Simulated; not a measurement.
# Bi3S4Br4, r2SCAN: a self-consistent calculation at fixed positions

Program: an electronic-structure code (development build), plane waves with its own PAW datasets. The cell is a crystal's, with a point defect. It was generated, and needn't be a real material.

## Input

Lengths are in Å, energies in eV and positions fractional. Keys for the starting density, mixing and convergence are left out.

```yaml
crystal:
  lattice:
    - [8.012294, -0.275288, 0.341355]
    - [-0.332955, 9.918527, 0.173987]
    - [0.170677, 0.071927, 4.013031]
  atoms:
    - { symbol: Bi, position: [0.859991, 0.86826, 0.761025] }
    - { symbol: Bi, position: [0.644608, 0.376169, 0.251282] }
    - { symbol: Bi, position: [0.352738, 0.630201, 0.751656] }
    - { symbol: S, position: [0.798693, 0.03345, 0.227101] }
    - { symbol: S, position: [0.207702, 0.964047, 0.744121] }
    - { symbol: S, position: [0.292053, 0.456149, 0.245533] }
    - { symbol: S, position: [0.694516, 0.534304, 0.752965] }
    - { symbol: Br, position: [0.483958, 0.817166, 0.264842] }
    - { symbol: Br, position: [0.515413, 0.175644, 0.744417] }
    - { symbol: Br, position: [0.979279, 0.682845, 0.256469] }
    - { symbol: Br, position: [0.015843, 0.323563, 0.746537] }
kpoints:
  mp_grid: { grid: [3, 2, 5], shift: [0.5, 0.0, 0.5] }
magnetization:
  spin_polarized: false
scf:
  occupations: { method: fermi_dirac, width: 0.1403 }
  lower_state_search: "off"
hamiltonian:
  pseudopotentials: { kind: paw }
  xc: r2scan
total_charge: -1
basis:
  ecutwfc: 500
```

## Result

- Free energy: -52023.3729 eV per cell, -4729.3975 eV per atom (its zero depends on the PAW datasets)
- Energy extrapolated to zero smearing: -52023.1223 eV per cell
- Valence electrons: 98
- k-points at the start of the run: 16
- Spin: not polarised

Electrons near each atom are the smooth valence density's integral over a sphere (radii in Å: Bi 1.40, S 1.32, Br 1.40). The spheres may overlap, only waves up to 11 Å⁻¹ are summed, and the values aren't ionic charges.

| Atom | Electrons |
|---|---|
| Bi 1 | 12.67 |
| Bi 2 | 12.67 |
| Bi 3 | 12.66 |
| S 4 | 5.20 |
| S 5 | 4.94 |
| S 6 | 5.24 |
| S 7 | 5.37 |
| Br 8 | 6.13 |
| Br 9 | 6.08 |
| Br 10 | 6.13 |
| Br 11 | 5.97 |

Long-wave Fourier components of the smooth valence density, as its integral over the cell times exp(-iG·r), in electrons:

| h k l | d, Å | Re | Im |
|---|---|---|---|
| 0 1 0 | 9.895 | -9.79 | 10.5 |
| 1 0 0 | 7.976 | -7.79 | 10.0 |
| 1 -1 0 | 6.434 | 5.24 | 0.59 |
| 1 1 0 | 6.007 | 18.2 | 11.7 |
| 0 2 0 | 4.948 | 1.47 | 11.8 |
| 1 -2 0 | 4.343 | 15.9 | -7.02 |
| 1 2 0 | 4.078 | -16.2 | 6.91 |
| 0 0 1 | 4.000 | 0.51 | 9.96 |
| 2 0 0 | 3.988 | -2.78 | 9.70 |
| 2 -1 0 | 3.792 | 23.5 | 8.75 |
| 0 1 1 | 3.761 | -8.91 | 6.74 |
| 1 0 1 | 3.707 | 8.43 | 6.62 |
| 0 1 -1 | 3.658 | 9.87 | -6.23 |
| 2 1 0 | 3.612 | -18.8 | 5.62 |

This state isn't known to be the ground state.
